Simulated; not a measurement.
# La4Ir4Si4, PBE: a self-consistent calculation at fixed positions

Program: an electronic-structure code (development build), plane waves with its own PAW datasets. The cell is a crystal's, with a point defect. It was generated, and needn't be a real material.

## Input

Lengths are in Å, energies in eV and positions fractional. Keys for the starting density, mixing and convergence are left out.

```yaml
crystal:
  lattice:
    - [6.233947, 0.036062, 0.039561]
    - [0.036062, 6.146213, -0.029354]
    - [0.039561, -0.029354, 6.185642]
  atoms:
    - { symbol: La, position: [0.120385, 0.114256, 0.138235] }
    - { symbol: La, position: [0.37323, 0.875306, 0.628692] }
    - { symbol: La, position: [0.614762, 0.349977, 0.885683] }
    - { symbol: La, position: [0.860822, 0.617657, 0.363687] }
    - { symbol: Ir, position: [0.418665, 0.422306, 0.419392] }
    - { symbol: Ir, position: [0.067298, 0.580564, 0.929829] }
    - { symbol: Si, position: [0.919898, 0.108324, 0.584354] }
    - { symbol: Ir, position: [0.555148, 0.897192, 0.080054] }
    - { symbol: Si, position: [0.869554, 0.838367, 0.828248] }
    - { symbol: Si, position: [0.66216, 0.15308, 0.338209] }
    - { symbol: Si, position: [0.361699, 0.651752, 0.167075] }
    - { symbol: Ir, position: [0.167291, 0.338697, 0.659345] }
kpoints:
  mp_grid: { grid: [3, 3, 3], shift: [0.0, 0.5, 0.5] }
magnetization:
  spin_polarized: false
scf:
  occupations: { method: fermi_dirac }
  lower_state_search: "off"
hamiltonian:
  pseudopotentials: { kind: paw }
  xc: pbe
basis:
  ecutwfc: 420
```

## Result

- Free energy: -75290.1756 eV per cell, -6274.1813 eV per atom (its zero depends on the PAW datasets)
- Energy extrapolated to zero smearing: -75290.0549 eV per cell
- Valence electrons: 128
- k-points at the start of the run: 14
- Spin: not polarised

Electrons near each atom are the smooth valence density's integral over a sphere (radii in Å: La 1.40, Ir 1.40, Si 1.40). The spheres may overlap, only waves up to 11 Å⁻¹ are summed, and the values aren't ionic charges.

| Atom | Electrons |
|---|---|
| La 1 | 8.32 |
| La 2 | 8.30 |
| La 3 | 8.31 |
| La 4 | 8.30 |
| Ir 5 | 16.71 |
| Ir 6 | 16.54 |
| Si 7 | 4.16 |
| Ir 8 | 16.50 |
| Si 9 | 4.14 |
| Si 10 | 4.02 |
| Si 11 | 4.90 |
| Ir 12 | 16.74 |

Long-wave Fourier components of the smooth valence density, as its integral over the cell times exp(-iG·r), in electrons:

| h k l | d, Å | Re | Im |
|---|---|---|---|
| 1 0 0 | 6.233 | -5.57 | -17.1 |
| 0 0 1 | 6.185 | 4.72 | 2.29 |
| 0 1 0 | 6.146 | -17.1 | -3.49 |
| 1 0 1 | 4.419 | 15.2 | 22.5 |
| 1 1 0 | 4.402 | -21.0 | 9.18 |
| 0 1 -1 | 4.381 | 3.92 | 22.7 |
| 1 0 -1 | 4.362 | -4.74 | -4.36 |
| 1 -1 0 | 4.351 | -1.04 | 12.2 |
| 0 1 1 | 4.339 | 17.3 | 7.79 |
| 1 1 1 | 3.590 | -11.8 | -6.73 |
| 1 -1 1 | 3.585 | -24.8 | -6.97 |
| 1 1 -1 | 3.583 | -6.13 | 3.46 |
| 1 -1 -1 | 3.532 | -18.8 | 8.03 |
| 2 0 0 | 3.117 | 14.9 | -12.0 |

This state isn't known to be the ground state.
